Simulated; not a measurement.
# Co2Cl4, PBE +U: a self-consistent calculation at fixed positions

Program: an electronic-structure code (development build), plane waves with its own PAW datasets. The cell is a slab in vacuum. It was generated, and needn't be a real material.

## Input

Lengths are in Å, energies in eV and positions fractional. Keys for the starting density, mixing and convergence are left out.

```yaml
crystal:
  lattice:
    - [3.53411, 0.0, 0.0]
    - [1.929472, 5.978799, 0.0]
    - [0.0, 0.0, 21.46988955]
  atoms:
    - { symbol: Co, position: [0.754288, 0.959486, 0.43512471], spin: 3.0 }
    - { symbol: Co, position: [0.281267, 0.839981, 0.57728229], spin: 3.0 }
    - { symbol: Cl, position: [0.419601, 0.675755, 0.46971329] }
    - { symbol: Cl, position: [0.9474, 0.546405, 0.60409671] }
    - { symbol: Cl, position: [0.151573, 0.219176, 0.39590329] }
    - { symbol: Cl, position: [0.674626, 0.077902, 0.53048296] }
kpoints:
  mp_grid: { grid: [5, 3, 1], shift: [0.5, 0.5, 0.0] }
magnetization:
  spin_polarized: true
scf:
  occupations: { method: fermi_dirac }
hamiltonian:
  pseudopotentials: { kind: paw }
  xc: pbe
  hubbard:
    projectors: all-electron-ortho-atomic
    sites: [{ species: Co, l: d, u_eff: 2.58 }]
efield:
  axis: 3
  dipole_correction: true
  amplitude: 0.233
basis:
  ecutwfc: 420
```

## Result

- Free energy: -14571.0552 eV per cell, -2428.5092 eV per atom (its zero depends on the PAW datasets)
- Energy extrapolated to zero smearing: -14571.0551 eV per cell
- Valence electrons: 62
- k-points at the start of the run: 8
- Spin: collinear
- Total spin moment of the cell: about 0.0 μB

Electrons near each atom are the smooth valence density's integral over a sphere (radii in Å: Co 1.39, Cl 1.28). The spheres may overlap, only waves up to 11 Å⁻¹ are summed, and the values aren't ionic charges. The spin moments are the program's own, from other spheres that don't overlap.

| Atom | Electrons | Spin moment, μB |
|---|---|---|
| Co 1 | 16.10 | -2.49 |
| Co 2 | 15.84 | 2.59 |
| Cl 3 | 6.20 | -0.02 |
| Cl 4 | 6.15 | 0.10 |
| Cl 5 | 6.18 | -0.10 |
| Cl 6 | 6.32 | 0.01 |

Long-wave Fourier components of the smooth valence density, as its integral over the cell times exp(-iG·r), in electrons:

| h k l | d, Å | Re | Im |
|---|---|---|---|
| 0 0 1 | 21.470 | -54.9 | 1.14 |
| 0 0 2 | 10.735 | 36.3 | -1.55 |
| 0 0 3 | 7.157 | -12.9 | 0.82 |
| 0 1 0 | 5.979 | 20.9 | 15.1 |
| 0 1 1 | 5.760 | -27.1 | -18.9 |
| 0 1 -1 | 5.760 | -12.0 | -9.31 |
| 0 0 4 | 5.367 | -7.87 | 0.98 |
| 0 1 2 | 5.223 | 27.4 | 18.5 |
| 0 1 -2 | 5.223 | 3.76 | 3.43 |
| 0 1 3 | 4.588 | -20.3 | -13.3 |
| 0 1 -3 | 4.588 | 1.88 | 1.34 |
| 0 0 5 | 4.294 | 21.2 | -3.35 |
| 0 1 4 | 3.994 | 7.25 | 4.80 |
| 0 1 -4 | 3.994 | -4.79 | -4.91 |

This state isn't known to be the ground state.
